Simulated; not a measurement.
# O6V4, PBE: a self-consistent calculation at fixed positions

Program: an electronic-structure code (development build), plane waves with its own PAW datasets. The cell is strained, with displaced atoms. It was generated, and needn't be a real material.

## Input

Lengths are in Å, energies in eV and positions fractional. Keys for the starting density, mixing and convergence are left out.

```yaml
crystal:
  lattice:
    - [5.50642, -0.099468, -0.029457]
    - [-0.028346, 2.808797, -4.165289]
    - [-2.301504, 1.731833, 4.197582]
  atoms:
    - { symbol: O, position: [0.724044, 0.953706, 0.192142] }
    - { symbol: O, position: [0.764459, 0.570821, 0.504468] }
    - { symbol: O, position: [0.757454, 0.254887, 0.81063] }
    - { symbol: O, position: [0.251665, 0.035504, 0.774708] }
    - { symbol: O, position: [0.25288, 0.468041, 0.521559] }
    - { symbol: O, position: [0.255981, 0.767766, 0.210751] }
    - { symbol: V, position: [0.034755, 0.36078, 0.707339] }
    - { symbol: V, position: [0.418607, 0.128653, 0.262338] }
    - { symbol: V, position: [0.966222, 0.65402, 0.308651] }
    - { symbol: V, position: [0.546842, 0.865243, 0.697344] }
kpoints:
  mp_grid: { grid: [4, 4, 5], shift: [0.0, 0.0, 0.0] }
magnetization:
  spin_polarized: false
scf:
  occupations: { method: gaussian, width: 0.0231 }
  lower_state_search: "off"
hamiltonian:
  pseudopotentials: { kind: paw }
  xc: pbe
basis:
  ecutwfc: 420
```

## Result

- Free energy: -15059.9801 eV per cell, -1505.9980 eV per atom (its zero depends on the PAW datasets)
- Energy extrapolated to zero smearing: -15059.9791 eV per cell
- Valence electrons: 88
- k-points at the start of the run: 42
- Spin: not polarised

Electrons near each atom are the smooth valence density's integral over a sphere (radii in Å: O 0.95, V 1.40). The spheres may overlap, only waves up to 11 Å⁻¹ are summed, and the values aren't ionic charges.

| Atom | Electrons |
|---|---|
| O 1 | 5.70 |
| O 2 | 5.71 |
| O 3 | 5.75 |
| O 4 | 5.78 |
| O 5 | 5.73 |
| O 6 | 5.80 |
| V 7 | 12.68 |
| V 8 | 12.72 |
| V 9 | 12.93 |
| V 10 | 12.92 |

Long-wave Fourier components of the smooth valence density, as its integral over the cell times exp(-iG·r), in electrons:

| h k l | d, Å | Re | Im |
|---|---|---|---|
| 1 0 0 | 4.644 | 0.81 | -2.20 |
| 1 0 -1 | 4.227 | -0.08 | -0.17 |
| 0 1 -1 | 4.178 | 0.21 | -1.63 |
| 0 1 0 | 4.163 | 2.09 | 2.33 |
| 0 0 1 | 3.740 | -14.1 | 0.69 |
| 1 -1 0 | 3.723 | -19.7 | -0.90 |
| 1 1 -1 | 3.683 | -13.7 | -0.62 |
| 2 0 -1 | 2.740 | -18.4 | -1.87 |
| 1 -1 1 | 2.736 | -21.6 | -1.36 |
| 1 1 0 | 2.712 | -22.9 | -1.95 |
| 1 -1 -1 | 2.551 | 17.7 | 0.78 |
| 1 1 -2 | 2.545 | 17.8 | -1.03 |
| 0 2 -1 | 2.512 | 17.7 | -0.61 |
| 2 -1 0 | 2.362 | -4.35 | -1.04 |

This state isn't known to be the ground state.
